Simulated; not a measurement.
# BaTiO3, revPBE with spin-orbit coupling: a self-consistent calculation at fixed positions

Program: an electronic-structure code (development build), plane waves with its own PAW datasets. The cell is a known structure type with other elements put in, then strained and with its atoms displaced. It was generated, and needn't be a real material.

## Input

Lengths are in Å, energies in eV and positions fractional. Keys for the starting density, mixing and convergence are left out.

```yaml
crystal:
  lattice:
    - [4.132453, -0.00044, 0.0007]
    - [-0.00044, 4.133062, -0.000685]
    - [0.0007, -0.000685, 4.134091]
  atoms:
    - { symbol: Ba, position: [0.010548, 0.987491, 0.014702] }
    - { symbol: Ti, position: [0.508404, 0.489226, 0.482366], spin: 1, spin_axis: [0.00017, -0.00017, 1.0] }
    - { symbol: O, position: [0.502904, 0.50148, 0.977064] }
    - { symbol: O, position: [0.008371, 0.499323, 0.486626] }
    - { symbol: O, position: [0.502751, 0.998869, 0.512979] }
kpoints:
  mp_grid: { grid: [4, 4, 4], shift: [0.5, 0.5, 0.5] }
magnetization:
  noncollinear: true
  spin_orbit: true
scf:
  occupations: { method: fermi_dirac }
hamiltonian:
  pseudopotentials: { kind: paw_fr }
  xc: revpbe
basis:
  ecutwfc: 420
```

## Result

- Free energy: -10177.7220 eV per cell, -2035.5444 eV per atom (its zero depends on the PAW datasets)
- Energy extrapolated to zero smearing: -10177.7220 eV per cell
- Valence electrons: 40
- k-points at the start of the run: 64
- Spin: spinor wavefunctions, with every site's spin moment under 0.01 μB

Electrons near each atom are the smooth valence density's integral over a sphere (radii in Å: Ba 1.40, Ti 1.40, O 0.95). The spheres may overlap, only waves up to 11 Å⁻¹ are summed, and the values aren't ionic charges.

| Atom | Electrons |
|---|---|
| Ba 1 | 7.39 |
| Ti 2 | 11.23 |
| O 3 | 5.65 |
| O 4 | 5.65 |
| O 5 | 5.65 |

Long-wave Fourier components of the smooth valence density, as its integral over the cell times exp(-iG·r), in electrons:

| h k l | d, Å | Re | Im |
|---|---|---|---|
| 0 0 1 | 4.134 | -8.53 | -0.72 |
| 0 1 0 | 4.133 | -8.54 | -0.10 |
| 1 0 0 | 4.133 | -8.54 | 0.01 |
| 0 1 -1 | 2.923 | 5.80 | 0.20 |
| 1 0 1 | 2.923 | 5.76 | -1.26 |
| 1 -1 0 | 2.923 | 5.73 | -1.00 |
| 0 1 1 | 2.922 | 5.73 | 1.33 |
| 1 0 -1 | 2.922 | 5.80 | 0.57 |
| 1 1 0 | 2.922 | 5.80 | 0.29 |
| 1 -1 1 | 2.387 | 7.30 | -0.19 |
| 1 1 1 | 2.386 | 7.40 | -0.67 |
| 1 1 -1 | 2.386 | 7.33 | -0.11 |
| 1 -1 -1 | 2.386 | 7.47 | 0.35 |
| 0 0 2 | 2.067 | 15.2 | 1.81 |

This state isn't known to be the ground state.
